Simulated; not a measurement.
# YbS2Sb2, PBE: a self-consistent calculation at fixed positions

Program: an electronic-structure code (development build), plane waves with its own PAW datasets. The cell is a known structure type with other elements put in, at an estimated volume. It was generated, and needn't be a real material.

## Input

Lengths are in Å, energies in eV and positions fractional. Keys for the starting density, mixing and convergence are left out.

```yaml
crystal:
  lattice:
    - [4.711461, 0.0, 0.0]
    - [-2.355731, 4.080248, 0.0]
    - [0.0, 0.0, 7.750677]
  atoms:
    - { symbol: Yb, position: [0.0, 0.0, 0.0] }
    - { symbol: S, position: [0.3333, 0.6667, 0.62] }
    - { symbol: S, position: [0.6667, 0.3333, 0.38] }
    - { symbol: Sb, position: [0.3333, 0.6667, 0.26] }
    - { symbol: Sb, position: [0.6667, 0.3333, 0.74] }
kpoints:
  mp_grid: { grid: [5, 5, 3], shift: [0.0, 0.0, 0.0] }
magnetization:
  spin_polarized: false
scf:
  occupations: { method: fermi_dirac }
  lower_state_search: "off"
hamiltonian:
  pseudopotentials: { kind: paw }
  xc: pbe
basis:
  ecutwfc: 420
```

## Result

- Free energy: -28567.7505 eV per cell, -5713.5501 eV per atom (its zero depends on the PAW datasets)
- Energy extrapolated to zero smearing: -28567.6760 eV per cell
- Valence electrons: 66
- k-points at the start of the run: 24
- Spin: not polarised

Electrons near each atom are the smooth valence density's integral over a sphere (radii in Å: Yb 1.40, S 1.32, Sb 1.40). The spheres may overlap, only waves up to 11 Å⁻¹ are summed, and the values aren't ionic charges.

| Atom | Electrons |
|---|---|
| Yb 1 | 21.93 |
| S 2 | 5.09 |
| S 3 | 5.09 |
| Sb 4 | 12.92 |
| Sb 5 | 12.92 |

Long-wave Fourier components of the smooth valence density, as its integral over the cell times exp(-iG·r), in electrons:

| h k l | d, Å | Re | Im |
|---|---|---|---|
| 0 0 1 | 7.751 | 12.8 | 0.00 |
| 1 0 0 | 4.080 | 4.26 | 0.00 |
| 0 1 0 | 4.080 | 4.26 | 0.00 |
| 1 -1 0 | 4.080 | 4.24 | 0.00 |
| 0 0 2 | 3.875 | -1.87 | 0.00 |
| 1 0 1 | 3.611 | 7.63 | 0.00 |
| 1 0 -1 | 3.611 | 34.5 | 0.00 |
| 0 1 1 | 3.611 | 34.5 | 0.00 |
| 0 1 -1 | 3.611 | 7.63 | 0.00 |
| 1 -1 1 | 3.611 | 34.5 | 0.00 |
| 1 -1 -1 | 3.611 | 7.64 | 0.00 |
| 1 0 2 | 2.810 | 21.8 | 0.00 |
| 1 0 -2 | 2.810 | 26.2 | 0.00 |
| 0 1 2 | 2.810 | 26.2 | 0.00 |

This state isn't known to be the ground state.
